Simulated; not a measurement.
# SbP2O8Si, r2SCAN with spin-orbit coupling: a self-consistent calculation at fixed positions

Program: an electronic-structure code (development build), plane waves with its own PAW datasets. The cell is a known structure type with other elements put in, then strained and with its atoms displaced. It was generated, and needn't be a real material.

## Input

Lengths are in Å, energies in eV and positions fractional. Keys for the starting density, mixing and convergence are left out.

```yaml
crystal:
  lattice:
    - [4.625477, -0.010243, 0.017656]
    - [-2.321609, 3.965988, -0.016591]
    - [0.033764, -0.017142, 8.684585]
  atoms:
    - { symbol: Sb, position: [0.01957, 0.017611, 0.502555] }
    - { symbol: P, position: [0.349228, 0.660955, 0.691242] }
    - { symbol: P, position: [0.673213, 0.339285, 0.30812] }
    - { symbol: O, position: [0.320699, 0.629609, 0.852227] }
    - { symbol: O, position: [0.684265, 0.33596, 0.150341] }
    - { symbol: O, position: [0.369325, 0.062471, 0.371761] }
    - { symbol: O, position: [0.964092, 0.279247, 0.367268] }
    - { symbol: O, position: [0.721754, 0.656707, 0.376821] }
    - { symbol: O, position: [0.63215, 0.951896, 0.629519] }
    - { symbol: O, position: [0.0783, 0.713897, 0.621119] }
    - { symbol: O, position: [0.30443, 0.354849, 0.626153] }
    - { symbol: Si, position: [0.991005, 0.00264, 0.985753] }
kpoints:
  mp_grid: { grid: [5, 5, 2], shift: [0.0, 0.5, 0.0] }
magnetization:
  noncollinear: true
  spin_orbit: true
scf:
  occupations: { method: fermi_dirac }
hamiltonian:
  pseudopotentials: { kind: paw_fr }
  xc: r2scan
basis:
  ecutwfc: 500
```

## Result

- Free energy: -13187.8368 eV per cell, -1098.9864 eV per atom (its zero depends on the PAW datasets)
- Energy extrapolated to zero smearing: -13187.7679 eV per cell
- Valence electrons: 77
- k-points at the start of the run: 26
- Spin: spinor wavefunctions, with every site's spin moment under 0.01 μB

Electrons near each atom are the smooth valence density's integral over a sphere (radii in Å: Sb 1.40, P 1.39, O 0.95, Si 1.40). The spheres may overlap, only waves up to 11 Å⁻¹ are summed, and the values aren't ionic charges.

| Atom | Electrons |
|---|---|
| Sb 1 | 14.96 |
| P 2 | 11.98 |
| P 3 | 11.35 |
| O 4 | 6.01 |
| O 5 | 6.06 |
| O 6 | 6.18 |
| O 7 | 6.08 |
| O 8 | 6.14 |
| O 9 | 6.16 |
| O 10 | 6.11 |
| O 11 | 6.26 |
| Si 12 | 2.33 |

Long-wave Fourier components of the smooth valence density, as its integral over the cell times exp(-iG·r), in electrons:

| h k l | d, Å | Re | Im |
|---|---|---|---|
| 0 0 1 | 8.684 | -30.9 | 0.22 |
| 0 0 2 | 4.342 | 4.67 | -0.02 |
| 1 -1 0 | 4.002 | 5.21 | 0.98 |
| 1 0 0 | 3.987 | 5.08 | -1.98 |
| 0 1 0 | 3.961 | 4.77 | -2.09 |
| 1 -1 1 | 3.647 | -24.6 | 1.19 |
| 1 0 1 | 3.630 | 4.60 | 0.81 |
| 1 -1 -1 | 3.623 | 3.00 | 0.14 |
| 1 0 -1 | 3.617 | -24.6 | 3.14 |
| 0 1 -1 | 3.609 | 1.45 | 1.18 |
| 0 1 1 | 3.598 | -25.5 | -0.02 |
| 1 -1 2 | 2.955 | 9.89 | 1.23 |
| 1 0 2 | 2.943 | 12.5 | -0.41 |
| 0 1 -2 | 2.932 | 12.3 | 0.65 |

A later search on this cell and these settings reached a state 29 meV per atom lower, so the state above isn't the ground state.
